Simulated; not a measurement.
# N2In4F2, revPBE: a self-consistent calculation at fixed positions

Program: an electronic-structure code (development build), plane waves with its own PAW datasets. The cell is a known structure type with other elements put in, at an estimated volume, with no exact symmetry. It was generated, and needn't be a real material.

## Input

Lengths are in Å, energies in eV and positions fractional. Keys for the starting density, mixing and convergence are left out.

```yaml
crystal:
  lattice:
    - [0.00745178, 4.68639313, -0.06102676]
    - [4.69180091, 0.00745178, -0.00168687]
    - [2.3516489, 2.42012144, -5.6626257]
  atoms:
    - { symbol: "N", position: [0.511464, 0.47419, 0.011929] }
    - { symbol: "N", position: [0.235815, 0.737307, 0.506597] }
    - { symbol: In, position: [0.147789, 0.168371, 0.682384] }
    - { symbol: In, position: [0.898889, 0.40435, 0.176688] }
    - { symbol: In, position: [0.578672, 0.082869, 0.827888] }
    - { symbol: In, position: [0.824272, 0.825888, 0.342712] }
    - { symbol: F, position: [0.008033, 0.000682, 0.995372] }
    - { symbol: F, position: [0.728432, 0.236546, 0.517988] }
kpoints:
  mp_grid: { grid: [4, 4, 3], shift: [0.5, 0.5, 0.5] }
magnetization:
  spin_polarized: false
scf:
  occupations: { method: methfessel_paxton, width: 0.0761 }
  lower_state_search: "off"
hamiltonian:
  pseudopotentials: { kind: paw }
  xc: revpbe
basis:
  ecutwfc: 420
```

## Result

- Free energy: -24789.1376 eV per cell, -3098.6422 eV per atom (its zero depends on the PAW datasets)
- Energy extrapolated to zero smearing: -24789.1377 eV per cell
- Valence electrons: 76
- k-points at the start of the run: 24
- Spin: not polarised

Electrons near each atom are the smooth valence density's integral over a sphere (radii in Å: N 1.02, In 1.40, F 0.96). The spheres may overlap, only waves up to 11 Å⁻¹ are summed, and the values aren't ionic charges.

| Atom | Electrons |
|---|---|
| N 1 | 4.43 |
| N 2 | 4.43 |
| In 3 | 12.21 |
| In 4 | 11.84 |
| In 5 | 12.27 |
| In 6 | 11.80 |
| F 7 | 6.97 |
| F 8 | 7.00 |

Long-wave Fourier components of the smooth valence density, as its integral over the cell times exp(-iG·r), in electrons:

| h k l | d, Å | Re | Im |
|---|---|---|---|
| 0 0 1 | 5.630 | -0.48 | 1.39 |
| 1 0 1 | 4.366 | 11.8 | -11.0 |
| 0 1 1 | 4.332 | 12.3 | 10.8 |
| 0 1 0 | 4.330 | 11.6 | -12.6 |
| 1 0 0 | 4.286 | 10.8 | 12.9 |
| 1 1 1 | 3.321 | 0.13 | -2.24 |
| 1 -1 0 | 3.310 | -0.16 | -0.76 |
| 1 0 2 | 2.967 | -11.8 | -11.1 |
| 0 1 2 | 2.932 | -13.5 | 15.1 |
| 0 1 -1 | 2.930 | -12.4 | -15.1 |
| 1 0 -1 | 2.893 | -12.7 | 9.77 |
| 1 1 2 | 2.884 | 3.30 | -0.15 |
| 1 -1 1 | 2.876 | 2.49 | -1.55 |
| 1 1 0 | 2.837 | 3.50 | 0.26 |

This state isn't known to be the ground state.
